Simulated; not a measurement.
# In2Ca4Al2, a composed functional: a self-consistent calculation at fixed positions

Program: an electronic-structure code (development build), plane waves with its own PAW datasets. The cell is a known structure type with other elements put in, at an estimated volume, with no exact symmetry. It was generated, and needn't be a real material.

## Input

Lengths are in Å, energies in eV and positions fractional. Keys for the starting density, mixing and convergence are left out.

```yaml
crystal:
  lattice:
    - [3.67091061, 0.02137325, 0.06862582]
    - [1.7743234, -10.29713919, 0.18364766]
    - [-0.09654578, 0.07345546, -5.06207129]
  atoms:
    - { symbol: In, position: [0.021117, 0.92185, 0.744502] }
    - { symbol: In, position: [0.97425, 0.087632, 0.243192] }
    - { symbol: Ca, position: [0.219017, 0.561766, 0.739923] }
    - { symbol: Ca, position: [0.761145, 0.434612, 0.244487] }
    - { symbol: Al, position: [0.812711, 0.395422, 0.761624] }
    - { symbol: Al, position: [0.200822, 0.598709, 0.250964] }
    - { symbol: Ca, position: [0.386008, 0.239393, 0.750497] }
    - { symbol: Ca, position: [0.627177, 0.758231, 0.249197] }
kpoints:
  mp_grid: { grid: [5, 2, 4], shift: [0.5, 0.5, 0.5] }
magnetization:
  spin_polarized: false
scf:
  occupations: { method: fermi_dirac }
  lower_state_search: "off"
hamiltonian:
  pseudopotentials: { kind: paw }
  xc: { exchange: r2scan, correlation: pbe }
basis:
  ecutwfc: 500
```

## Result

- Free energy: -19582.0139 eV per cell, -2447.7517 eV per atom (its zero depends on the PAW datasets)
- Energy extrapolated to zero smearing: -19581.9217 eV per cell
- Valence electrons: 72
- k-points at the start of the run: 20
- Spin: not polarised

Electrons near each atom are the smooth valence density's integral over a sphere (radii in Å: In 1.40, Ca 1.40, Al 1.40). The spheres may overlap, only waves up to 11 Å⁻¹ are summed, and the values aren't ionic charges.

| Atom | Electrons |
|---|---|
| In 1 | 11.35 |
| In 2 | 11.36 |
| Ca 3 | 8.93 |
| Ca 4 | 8.95 |
| Al 5 | 2.58 |
| Al 6 | 2.57 |
| Ca 7 | 8.69 |
| Ca 8 | 8.66 |

Long-wave Fourier components of the smooth valence density, as its integral over the cell times exp(-iG·r), in electrons:

| h k l | d, Å | Re | Im |
|---|---|---|---|
| 0 1 0 | 10.304 | 0.83 | -0.91 |
| 0 2 0 | 5.152 | 7.23 | -0.58 |
| 0 0 1 | 5.058 | 0.05 | -0.01 |
| 0 1 -1 | 4.594 | -0.79 | -1.16 |
| 0 1 1 | 4.489 | 1.08 | -0.35 |
| 0 2 -1 | 3.663 | 6.23 | -1.09 |
| 1 0 0 | 3.620 | 10.5 | 0.70 |
| 1 1 0 | 3.604 | 11.0 | 0.29 |
| 0 2 1 | 3.557 | -6.35 | 0.99 |
| 0 3 0 | 3.435 | -6.04 | -0.18 |
| 1 -1 0 | 3.253 | 13.0 | -0.01 |
| 1 2 0 | 3.219 | 9.12 | -1.24 |
| 1 1 -1 | 2.996 | 23.0 | -0.33 |
| 1 0 -1 | 2.990 | -20.0 | 0.24 |

This state isn't known to be the ground state.
